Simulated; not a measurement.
# Cu2Ge2Ce2, a composed functional: a self-consistent calculation at fixed positions

Program: an electronic-structure code (development build), plane waves with its own PAW datasets. The cell matches entry 1533361 of the Crystallography Open Database, at 0.978 times its volume per atom.

## Input

Lengths are in Å, energies in eV and positions fractional. Keys for the starting density, mixing and convergence are left out.

```yaml
crystal:
  lattice:
    - [2.134771, 3.697531, 0.0]
    - [-2.134771, 3.697531, 0.0]
    - [0.0, 0.0, 7.859252]
  atoms:
    - { symbol: Cu, position: [0.3333, 0.3334, 0.25] }
    - { symbol: Cu, position: [0.6666, 0.6667, 0.75] }
    - { symbol: Ge, position: [0.3333, 0.3334, 0.75] }
    - { symbol: Ge, position: [0.6666, 0.6667, 0.25] }
    - { symbol: Ce, position: [0.0, 0.0, 0.0] }
    - { symbol: Ce, position: [0.0, 0.0, 0.5] }
kpoints:
  mp_grid: { grid: [3, 3, 1], shift: [0, 0, 0] }
magnetization:
  spin_polarized: false
scf:
  occupations: { method: methfessel_paxton, width: 0.0764 }
hamiltonian:
  pseudopotentials: { kind: paw }
  xc:
    exchange: hjs_pbesol
    correlation: pbesol
    exx: { coeff: 0.312, omega: 0.267 }
basis:
  ecutwfc: 420
```

## Result

The hybrid ran on the mesh above. Its free energy and density were then corrected to a 5×5×3 mesh, by adding the change that a PBEsol run showed between the two meshes.

- Free energy: -34780.3625 eV per cell, -5796.7271 eV per atom (its zero depends on the PAW datasets)
- Valence electrons: 90
- Spin: not polarised

Electrons near each atom are the smooth valence density's integral over a sphere (radii in Å: Cu 1.40, Ge 1.40, Ce 1.40). The spheres may overlap, only waves up to 11 Å⁻¹ are summed, and the values aren't ionic charges.

| Atom | Electrons |
|---|---|
| Cu 1 | 18.69 |
| Cu 2 | 18.69 |
| Ge 3 | 13.10 |
| Ge 4 | 13.10 |
| Ce 5 | 9.25 |
| Ce 6 | 9.25 |

Long-wave Fourier components of the smooth valence density, as its integral over the cell times exp(-iG·r), in electrons:

| h k l | d, Å | Re | Im |
|---|---|---|---|
| 0 0 2 | 3.930 | -41.5 | 0.00 |
| 0 1 0 | 3.697 | -14.6 | 0.01 |
| 1 0 0 | 3.697 | -14.6 | -0.01 |
| 1 1 0 | 3.697 | -14.6 | 0.00 |
| 0 1 1 | 3.346 | -8.64 | 0.00 |
| 0 1 -1 | 3.346 | 8.64 | 0.00 |
| 1 0 1 | 3.346 | -8.63 | 0.00 |
| 1 0 -1 | 3.346 | 8.63 | 0.00 |
| 1 1 1 | 3.346 | 8.63 | 0.00 |
| 1 1 -1 | 3.346 | -8.63 | 0.00 |
| 0 1 2 | 2.693 | 30.0 | -0.01 |
| 0 1 -2 | 2.693 | 30.0 | -0.01 |
| 1 0 2 | 2.693 | 30.0 | 0.01 |
| 1 0 -2 | 2.693 | 30.0 | 0.01 |

This state isn't known to be the ground state.
